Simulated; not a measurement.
# Cs2Cl6Re, r2SCAN: a self-consistent calculation at fixed positions

Program: an electronic-structure code (development build), plane waves with its own PAW datasets. The cell is a slab in vacuum. It was generated, and needn't be a real material.

## Input

Lengths are in Å, energies in eV and positions fractional. Keys for the starting density, mixing and convergence are left out.

```yaml
crystal:
  lattice:
    - [7.667973, 0.0, 0.0]
    - [3.887237, 6.320454, 0.0]
    - [0.0, 0.0, 16.778517]
  atoms:
    - { symbol: Cs, position: [0.38448, 0.366251, 0.129652] }
    - { symbol: Cs, position: [0.038395, 0.045172, 0.303951] }
    - { symbol: Cl, position: [0.356944, 0.888958, 0.114576] }
    - { symbol: Cl, position: [0.506925, 0.531727, 0.314157] }
    - { symbol: Cl, position: [0.058663, 0.54635, 0.299654] }
    - { symbol: Cl, position: [0.881136, 0.909344, 0.113488] }
    - { symbol: Cl, position: [0.876712, 0.354655, 0.128878] }
    - { symbol: Cl, position: [0.557137, 0.070808, 0.309281] }
    - { symbol: Re, position: [0.040531, 0.051061, 0.036248] }
kpoints:
  mp_grid: { grid: [3, 3, 1], shift: [0.5, 0.0, 0.0] }
magnetization:
  spin_polarized: false
scf:
  occupations: { method: fermi_dirac, width: 0.0529 }
  lower_state_search: "off"
hamiltonian:
  pseudopotentials: { kind: paw }
  xc: r2scan
basis:
  ecutwfc: 500
```

## Result

- Free energy: -28757.4513 eV per cell, -3195.2724 eV per atom (its zero depends on the PAW datasets)
- Energy extrapolated to zero smearing: -28757.3288 eV per cell
- Valence electrons: 75
- k-points at the start of the run: 5
- Spin: not polarised

Electrons near each atom are the smooth valence density's integral over a sphere (radii in Å: Cs 1.40, Cl 1.28, Re 1.40). The spheres may overlap, only waves up to 11 Å⁻¹ are summed, and the values aren't ionic charges.

| Atom | Electrons |
|---|---|
| Cs 1 | 6.67 |
| Cs 2 | 6.67 |
| Cl 3 | 6.15 |
| Cl 4 | 6.01 |
| Cl 5 | 6.03 |
| Cl 6 | 6.18 |
| Cl 7 | 6.13 |
| Cl 8 | 6.01 |
| Re 9 | 13.23 |

Long-wave Fourier components of the smooth valence density, as its integral over the cell times exp(-iG·r), in electrons:

| h k l | d, Å | Re | Im |
|---|---|---|---|
| 0 0 1 | 16.779 | 24.8 | -51.1 |
| 0 0 2 | 8.389 | -7.40 | -15.1 |
| 1 1 0 | 6.580 | 15.8 | -3.10 |
| 1 0 0 | 6.532 | 12.7 | -5.40 |
| 0 1 0 | 6.321 | 13.6 | -8.07 |
| 1 1 1 | 6.126 | 12.8 | -13.8 |
| 1 1 -1 | 6.126 | 8.92 | -1.24 |
| 1 0 1 | 6.087 | 9.94 | -6.50 |
| 1 0 -1 | 6.087 | 15.2 | 0.01 |
| 0 1 1 | 5.915 | 8.77 | -7.65 |
| 0 1 -1 | 5.915 | 17.9 | -1.36 |
| 0 0 3 | 5.593 | 14.6 | -14.0 |
| 1 1 2 | 5.178 | 3.07 | -13.2 |
| 1 1 -2 | 5.178 | 12.4 | -3.58 |

This state isn't known to be the ground state.
